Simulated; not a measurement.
# TiO, r2SCAN: a self-consistent calculation at fixed positions

Program: an electronic-structure code (development build), plane waves with its own PAW datasets. The cell is a known structure type with other elements put in, then strained and with its atoms displaced. It was generated, and needn't be a real material.

## Input

Lengths are in Å, energies in eV and positions fractional. Keys for the starting density, mixing and convergence are left out.

```yaml
crystal:
  lattice:
    - [-0.032919, 2.264715, 2.303107]
    - [2.166835, -0.017564, 2.287753]
    - [2.151896, 2.234421, -0.002625]
  atoms:
    - { symbol: Ti, position: [0.950831, 0.972815, 0.100522] }
    - { symbol: O, position: [0.468765, 0.541823, 0.541211] }
kpoints:
  mp_grid: { grid: [7, 7, 7], shift: [0.5, 0.0, 0.5] }
magnetization:
  spin_polarized: false
scf:
  occupations: { method: cold, width: 0.0654 }
  lower_state_search: "off"
hamiltonian:
  pseudopotentials: { kind: paw }
  xc: r2scan
basis:
  ecutwfc: 500
```

## Result

- Free energy: -3074.9500 eV per cell, -1537.4750 eV per atom (its zero depends on the PAW datasets)
- Energy extrapolated to zero smearing: -3074.9499 eV per cell
- Valence electrons: 18
- k-points at the start of the run: 172
- Spin: not polarised

Electrons near each atom are the smooth valence density's integral over a sphere (radii in Å: Ti 1.40, O 0.95). The spheres may overlap, only waves up to 11 Å⁻¹ are summed, and the values aren't ionic charges.

| Atom | Electrons |
|---|---|
| Ti 1 | 11.02 |
| O 2 | 5.73 |

Long-wave Fourier components of the smooth valence density, as its integral over the cell times exp(-iG·r), in electrons:

| h k l | d, Å | Re | Im |
|---|---|---|---|
| 1 0 0 | 2.619 | 2.24 | 1.21 |
| 0 1 0 | 2.596 | 2.49 | 2.18 |
| 0 0 1 | 2.572 | 1.30 | -2.79 |
| 1 1 1 | 2.567 | 2.55 | 0.32 |
| 1 1 0 | 2.297 | 8.66 | 2.42 |
| 1 0 1 | 2.258 | 8.83 | -2.00 |
| 0 1 1 | 2.175 | 7.72 | -4.06 |
| 2 1 1 | 1.615 | 5.54 | 0.27 |
| 0 1 -1 | 1.606 | 4.49 | 2.46 |
| 1 0 -1 | 1.586 | 3.81 | 3.60 |
| 1 -1 0 | 1.584 | 5.14 | 1.37 |
| 1 2 1 | 1.573 | 4.97 | -1.05 |
| 1 1 2 | 1.550 | 3.89 | -3.33 |
| 2 1 0 | 1.384 | 0.34 | 1.56 |

This state isn't known to be the ground state.
